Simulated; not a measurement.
# NaFeSe2Ga8, r2SCAN: a self-consistent calculation at fixed positions

Program: an electronic-structure code (development build), plane waves with its own PAW datasets. The cell is a known structure type with other elements put in, at an estimated volume. It was generated, and needn't be a real material.

## Input

Lengths are in Å, energies in eV and positions fractional. Keys for the starting density, mixing and convergence are left out.

```yaml
crystal:
  lattice:
    - [4.79846465, 3.16263708, 0.0]
    - [4.79846465, -3.16263708, 0.0]
    - [0.35620876, 0.0, -8.3592623]
  atoms:
    - { symbol: Na, position: [0.0, 0.0, 0.5] }
    - { symbol: Fe, position: [0.0, 0.0, 0.0] }
    - { symbol: Se, position: [0.3652, 0.3652, 0.77589] }
    - { symbol: Se, position: [0.6348, 0.6348, 0.22411] }
    - { symbol: Ga, position: [0.2362, 0.2362, 0.9565] }
    - { symbol: Ga, position: [0.7638, 0.7638, 0.0435] }
    - { symbol: Ga, position: [0.2862, 0.2862, 0.5754] }
    - { symbol: Ga, position: [0.7138, 0.7138, 0.4246] }
    - { symbol: Ga, position: [0.7285, 0.2359, 0.7952] }
    - { symbol: Ga, position: [0.7641, 0.2715, 0.2048] }
    - { symbol: Ga, position: [0.2715, 0.7641, 0.2048] }
    - { symbol: Ga, position: [0.2359, 0.7285, 0.7952] }
kpoints:
  mp_grid: { grid: [4, 4, 2], shift: [0.5, 0.5, 0.0] }
magnetization:
  spin_polarized: false
scf:
  occupations: { method: fermi_dirac, width: 0.0137 }
  lower_state_search: "off"
hamiltonian:
  pseudopotentials: { kind: paw }
  xc: r2scan
basis:
  ecutwfc: 500
```

## Result

- Free energy: -47227.5462 eV per cell, -3935.6288 eV per atom (its zero depends on the PAW datasets)
- Energy extrapolated to zero smearing: -47227.5442 eV per cell
- Valence electrons: 161
- k-points at the start of the run: 12
- Spin: not polarised

Electrons near each atom are the smooth valence density's integral over a sphere (radii in Å: Na 1.40, Fe 1.40, Se 1.40, Ga 1.40). The spheres may overlap, only waves up to 11 Å⁻¹ are summed, and the values aren't ionic charges.

| Atom | Electrons |
|---|---|
| Na 1 | 8.35 |
| Fe 2 | 16.10 |
| Se 3 | 17.20 |
| Se 4 | 17.20 |
| Ga 5 | 12.77 |
| Ga 6 | 12.77 |
| Ga 7 | 12.69 |
| Ga 8 | 12.69 |
| Ga 9 | 12.69 |
| Ga 10 | 12.69 |
| Ga 11 | 12.69 |
| Ga 12 | 12.69 |

Long-wave Fourier components of the smooth valence density, as its integral over the cell times exp(-iG·r), in electrons:

| h k l | d, Å | Re | Im |
|---|---|---|---|
| 0 0 1 | 8.359 | 27.1 | 0.00 |
| 0 1 0 | 5.280 | -0.12 | 0.00 |
| 1 0 0 | 5.280 | -0.12 | 0.00 |
| 1 1 0 | 4.794 | 19.9 | 0.00 |
| 0 1 1 | 4.512 | 44.1 | 0.00 |
| 1 0 1 | 4.512 | 44.1 | 0.00 |
| 0 1 -1 | 4.418 | -25.5 | 0.00 |
| 1 0 -1 | 4.418 | -25.5 | 0.00 |
| 1 1 1 | 4.237 | -23.3 | 0.00 |
| 0 0 2 | 4.180 | -8.41 | 0.00 |
| 1 1 -1 | 4.084 | 50.5 | 0.00 |
| 0 1 2 | 3.315 | 33.5 | 0.00 |
| 1 0 2 | 3.315 | 33.5 | 0.00 |
| 0 1 -2 | 3.240 | 32.4 | 0.00 |

This state isn't known to be the ground state.
